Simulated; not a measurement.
# BaGd2CoO5, PBE: a self-consistent calculation at fixed positions

Program: an electronic-structure code (development build), plane waves with its own PAW datasets. The cell is a slab in vacuum. It was generated, and needn't be a real material.

## Input

Lengths are in Å, energies in eV and positions fractional. Keys for the starting density, mixing and convergence are left out.

```yaml
crystal:
  lattice:
    - [3.792455, 0.0, 0.0]
    - [1.915405, 6.567613, 0.0]
    - [0.0, 0.0, 17.484833]
  atoms:
    - { symbol: Ba, position: [0.019591, 0.013717, 0.012649] }
    - { symbol: Gd, position: [0.117472, 0.894601, 0.225732] }
    - { symbol: Gd, position: [0.70804, 0.533585, 0.112295] }
    - { symbol: Co, position: [0.355191, 0.186894, 0.176314] }
    - { symbol: O, position: [0.8705, 0.239258, 0.170763] }
    - { symbol: O, position: [0.338362, 0.362429, 0.067117] }
    - { symbol: O, position: [0.201015, 0.545057, 0.198921] }
    - { symbol: O, position: [0.404933, 0.078878, 0.279207] }
    - { symbol: O, position: [0.545415, 0.864945, 0.151523] }
kpoints:
  mp_grid: { grid: [5, 3, 1], shift: [0.0, 0.5, 0.0] }
magnetization:
  spin_polarized: false
scf:
  occupations: { method: fermi_dirac }
  lower_state_search: "off"
hamiltonian:
  pseudopotentials: { kind: paw }
  xc: pbe
basis:
  ecutwfc: 420
```

## Result

- Free energy: -32567.1854 eV per cell, -3618.5762 eV per atom (its zero depends on the PAW datasets)
- Energy extrapolated to zero smearing: -32566.4125 eV per cell
- Valence electrons: 93
- k-points at the start of the run: 8
- Spin: not polarised

Electrons near each atom are the smooth valence density's integral over a sphere (radii in Å: Ba 1.40, Gd 1.40, Co 1.39, O 0.95). The spheres may overlap, only waves up to 11 Å⁻¹ are summed, and the values aren't ionic charges.

| Atom | Electrons |
|---|---|
| Ba 1 | 7.31 |
| Gd 2 | 16.19 |
| Gd 3 | 16.03 |
| Co 4 | 17.20 |
| O 5 | 5.71 |
| O 6 | 5.56 |
| O 7 | 5.52 |
| O 8 | 5.56 |
| O 9 | 5.68 |

Long-wave Fourier components of the smooth valence density, as its integral over the cell times exp(-iG·r), in electrons:

| h k l | d, Å | Re | Im |
|---|---|---|---|
| 0 0 1 | 17.485 | 45.6 | -68.8 |
| 0 0 2 | 8.742 | -26.0 | -52.0 |
| 0 1 0 | 6.568 | 10.4 | -9.38 |
| 0 1 1 | 6.148 | -9.49 | -16.0 |
| 0 1 -1 | 6.148 | 2.71 | 3.48 |
| 0 0 3 | 5.828 | -33.8 | 3.12 |
| 0 1 2 | 5.251 | -21.7 | 8.53 |
| 0 1 -2 | 5.251 | -6.90 | -8.90 |
| 0 0 4 | 4.371 | -1.81 | 19.9 |
| 0 1 3 | 4.359 | 0.14 | 28.6 |
| 0 1 -3 | 4.359 | 7.81 | -18.9 |
| 1 1 0 | 3.646 | -3.09 | -7.00 |
| 1 0 0 | 3.641 | -4.78 | -14.6 |
| 0 1 4 | 3.639 | 25.2 | 15.8 |

This state isn't known to be the ground state.
